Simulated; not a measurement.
# Ba2O6NiW, a composed functional: a self-consistent calculation at fixed positions

Program: an electronic-structure code (development build), plane waves with its own PAW datasets. The cell is a known structure type with other elements put in, then strained and with its atoms displaced. It was generated, and needn't be a real material.

## Input

Lengths are in Å, energies in eV and positions fractional. Keys for the starting density, mixing and convergence are left out.

```yaml
crystal:
  lattice:
    - [0.153229, 4.046041, 4.100172]
    - [4.074856, 0.076329, 4.177072]
    - [4.085189, 4.133274, 0.065996]
  atoms:
    - { symbol: Ba, position: [0.249717, 0.257886, 0.24138] }
    - { symbol: Ba, position: [0.75305, 0.750442, 0.767619] }
    - { symbol: O, position: [0.742495, 0.251169, 0.245268] }
    - { symbol: O, position: [0.255054, 0.753315, 0.241472] }
    - { symbol: O, position: [0.245542, 0.739878, 0.758862] }
    - { symbol: O, position: [0.750999, 0.265439, 0.733378] }
    - { symbol: O, position: [0.265213, 0.233007, 0.75755] }
    - { symbol: O, position: [0.748888, 0.75209, 0.239264] }
    - { symbol: Ni, position: [0.00065, 0.012022, 0.989488] }
    - { symbol: W, position: [0.499914, 0.498417, 0.497614] }
kpoints:
  mp_grid: { grid: [4, 4, 4], shift: [0.5, 0.5, 0.5] }
magnetization:
  spin_polarized: false
scf:
  occupations: { method: cold, width: 0.0164 }
  lower_state_search: "off"
hamiltonian:
  pseudopotentials: { kind: paw }
  xc: { exchange: { pbe: 0.66, rpbe: 0.34 }, correlation: pbe }
basis:
  ecutwfc: 420
```

## Result

- Free energy: -31550.7918 eV per cell, -3155.0792 eV per atom (its zero depends on the PAW datasets)
- Energy extrapolated to zero smearing: -31550.7918 eV per cell
- Valence electrons: 88
- k-points at the start of the run: 32
- Spin: not polarised

Electrons near each atom are the smooth valence density's integral over a sphere (radii in Å: Ba 1.40, O 0.95, Ni 1.38, W 1.40). The spheres may overlap, only waves up to 11 Å⁻¹ are summed, and the values aren't ionic charges.

| Atom | Electrons |
|---|---|
| Ba 1 | 7.42 |
| Ba 2 | 7.43 |
| O 3 | 5.69 |
| O 4 | 5.67 |
| O 5 | 5.68 |
| O 6 | 5.69 |
| O 7 | 5.67 |
| O 8 | 5.65 |
| Ni 9 | 17.87 |
| W 10 | 12.77 |

Long-wave Fourier components of the smooth valence density, as its integral over the cell times exp(-iG·r), in electrons:

| h k l | d, Å | Re | Im |
|---|---|---|---|
| 1 1 1 | 4.794 | 4.24 | -0.42 |
| 0 0 1 | 4.691 | 7.30 | 0.82 |
| 0 1 0 | 4.673 | 5.04 | -1.20 |
| 1 0 0 | 4.556 | 4.91 | -0.05 |
| 1 1 0 | 4.104 | 24.0 | -0.88 |
| 1 0 1 | 4.049 | 24.0 | 0.75 |
| 0 1 1 | 3.999 | 24.1 | 1.30 |
| 1 2 1 | 2.916 | 17.8 | -3.28 |
| 1 1 2 | 2.905 | 17.7 | -0.47 |
| 0 1 -1 | 2.888 | 17.6 | -0.65 |
| 2 1 1 | 2.877 | 17.5 | 0.71 |
| 1 0 -1 | 2.815 | 17.1 | -1.71 |
| 1 -1 0 | 2.789 | 16.9 | -0.23 |
| 2 2 1 | 2.497 | 7.25 | -1.39 |

This state isn't known to be the ground state.
